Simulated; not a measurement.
# Se2LuCsGe, a composed functional: a self-consistent calculation at fixed positions

Program: an electronic-structure code (development build), plane waves with its own PAW datasets. The cell is a crystal's, with a point defect. It was generated, and needn't be a real material.

## Input

Lengths are in Å, energies in eV and positions fractional. Keys for the starting density, mixing and convergence are left out.

```yaml
crystal:
  lattice:
    - [4.382076, 0.023432, 0.039925]
    - [-2.170745, 3.781331, 0.003393]
    - [0.062576, -2.477288, 8.229302]
  atoms:
    - { symbol: Se, position: [0.259852, 0.472397, 0.700095] }
    - { symbol: Se, position: [0.778699, 0.54241, 0.313264] }
    - { symbol: Lu, position: [0.529376, 0.010156, 0.500894] }
    - { symbol: Cs, position: [0.973426, 0.970381, 0.985643] }
    - { symbol: Ge, position: [0.865854, 0.703848, 0.645525] }
kpoints:
  mp_grid: { grid: [5, 5, 3], shift: [0.5, 0.0, 0.0] }
magnetization:
  spin_polarized: false
scf:
  occupations: { method: fermi_dirac }
  lower_state_search: "off"
hamiltonian:
  pseudopotentials: { kind: paw }
  xc: { exchange: { b88: 0.65, rpbe: 0.35 }, correlation: lyp }
basis:
  ecutwfc: 420
```

## Result

- Free energy: -35694.5346 eV per cell, -7138.9069 eV per atom (its zero depends on the PAW datasets)
- Energy extrapolated to zero smearing: -35694.4899 eV per cell
- Valence electrons: 80
- k-points at the start of the run: 38
- Spin: not polarised

Electrons near each atom are the smooth valence density's integral over a sphere (radii in Å: Se 1.40, Lu 1.40, Cs 1.40, Ge 1.40). The spheres may overlap, only waves up to 11 Å⁻¹ are summed, and the values aren't ionic charges.

| Atom | Electrons |
|---|---|
| Se 1 | 15.26 |
| Se 2 | 15.06 |
| Lu 3 | 22.97 |
| Cs 4 | 6.75 |
| Ge 5 | 13.36 |

Long-wave Fourier components of the smooth valence density, as its integral over the cell times exp(-iG·r), in electrons:

| h k l | d, Å | Re | Im |
|---|---|---|---|
| 0 0 1 | 8.243 | -34.5 | 11.7 |
| 0 0 2 | 4.122 | 2.15 | -8.67 |
| 1 0 0 | 3.779 | -5.93 | 12.3 |
| 0 1 -1 | 3.742 | -1.39 | -2.42 |
| 1 -1 0 | 3.728 | -5.12 | -7.36 |
| 0 1 0 | 3.639 | -3.90 | 10.9 |
| 1 -1 1 | 3.622 | 2.95 | 10.7 |
| 1 0 -1 | 3.620 | 1.51 | -11.7 |
| 1 0 1 | 3.277 | 31.8 | -5.32 |
| 0 1 -2 | 3.215 | 32.8 | -5.38 |
| 1 -1 -1 | 3.209 | 31.0 | -1.92 |
| 0 1 1 | 3.028 | -8.08 | -6.88 |
| 1 -1 2 | 3.016 | -12.2 | -1.85 |
| 1 0 -2 | 2.987 | -9.45 | 6.83 |

This state isn't known to be the ground state.
